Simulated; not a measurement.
# O6Ba2MoMn, PBE: a self-consistent calculation at fixed positions

Program: an electronic-structure code (development build), plane waves with its own PAW datasets. The cell is a slab in vacuum. It was generated, and needn't be a real material.

## Input

Lengths are in Å, energies in eV and positions fractional. Keys for the starting density, mixing and convergence are left out.

```yaml
crystal:
  lattice:
    - [12.823607, 0.0, 0.0]
    - [-1.213152, -5.851561, 0.0]
    - [0.0, 0.0, 18.68679366]
  atoms:
    - { symbol: O, position: [0.932185, 0.294247, 0.53550903] }
    - { symbol: O, position: [0.636042, 0.617581, 0.48793442] }
    - { symbol: O, position: [0.623172, 0.096668, 0.47376992] }
    - { symbol: O, position: [0.929091, 0.745775, 0.52742547] }
    - { symbol: O, position: [0.124077, 0.151007, 0.48479249] }
    - { symbol: O, position: [0.417081, 0.255375, 0.53867752] }
    - { symbol: Ba, position: [0.11977, 0.588868, 0.48972159] }
    - { symbol: Ba, position: [0.440186, 0.779341, 0.54513331] }
    - { symbol: Mo, position: [0.264224, 0.164904, 0.50910222], spin: 2.0 }
    - { symbol: Mn, position: [0.965305, 0.064842, 0.45486669], spin: 4.5 }
kpoints:
  mp_grid: { grid: [2, 3, 1], shift: [0.0, 0.5, 0.0] }
magnetization:
  spin_polarized: true
scf:
  occupations: { method: fermi_dirac }
hamiltonian:
  pseudopotentials: { kind: paw }
  xc: pbe
efield:
  axis: 3
  dipole_correction: true
basis:
  ecutwfc: 420
```

## Result

- Free energy: -24143.2918 eV per cell, -2414.3292 eV per atom (its zero depends on the PAW datasets)
- Energy extrapolated to zero smearing: -24143.1915 eV per cell
- Valence electrons: 85
- k-points at the start of the run: 4
- Spin: collinear
- Total spin moment of the cell: about 2.3 μB

Electrons near each atom are the smooth valence density's integral over a sphere (radii in Å: O 0.95, Ba 1.40, Mo 1.40, Mn 1.40). The spheres may overlap, only waves up to 11 Å⁻¹ are summed, and the values aren't ionic charges. The spin moments are the program's own, from other spheres that don't overlap.

| Atom | Electrons | Spin moment, μB |
|---|---|---|
| O 1 | 5.32 | -0.42 |
| O 2 | 5.14 | -1.51 |
| O 3 | 5.15 | -1.47 |
| O 4 | 5.27 | -0.66 |
| O 5 | 5.70 | -0.03 |
| O 6 | 5.49 | -0.09 |
| Ba 7 | 7.35 | 0.01 |
| Ba 8 | 7.27 | 0.01 |
| Mo 9 | 12.77 | 0.73 |
| Mn 10 | 13.86 | 3.77 |

Long-wave Fourier components of the smooth valence density, as its integral over the cell times exp(-iG·r), in electrons:

| h k l | d, Å | Re | Im |
|---|---|---|---|
| 0 0 1 | 18.687 | -82.2 | 0.57 |
| 1 0 0 | 12.557 | 12.9 | -12.8 |
| 1 0 1 | 10.422 | -10.1 | 7.57 |
| 1 0 -1 | 10.422 | -15.0 | 17.3 |
| 0 0 2 | 9.343 | 74.3 | -0.90 |
| 1 0 2 | 7.496 | 6.93 | -2.65 |
| 1 0 -2 | 7.496 | 16.0 | -20.4 |
| 2 0 0 | 6.278 | 15.6 | 2.28 |
| 0 0 3 | 6.229 | -62.8 | 0.86 |
| 2 0 1 | 5.951 | -19.9 | -2.02 |
| 2 0 -1 | 5.951 | -9.35 | -1.31 |
| 0 1 0 | 5.852 | 15.1 | -14.4 |
| 1 -1 0 | 5.771 | 16.8 | 3.31 |
| 0 1 1 | 5.584 | -15.9 | 10.7 |

This state isn't known to be the ground state.
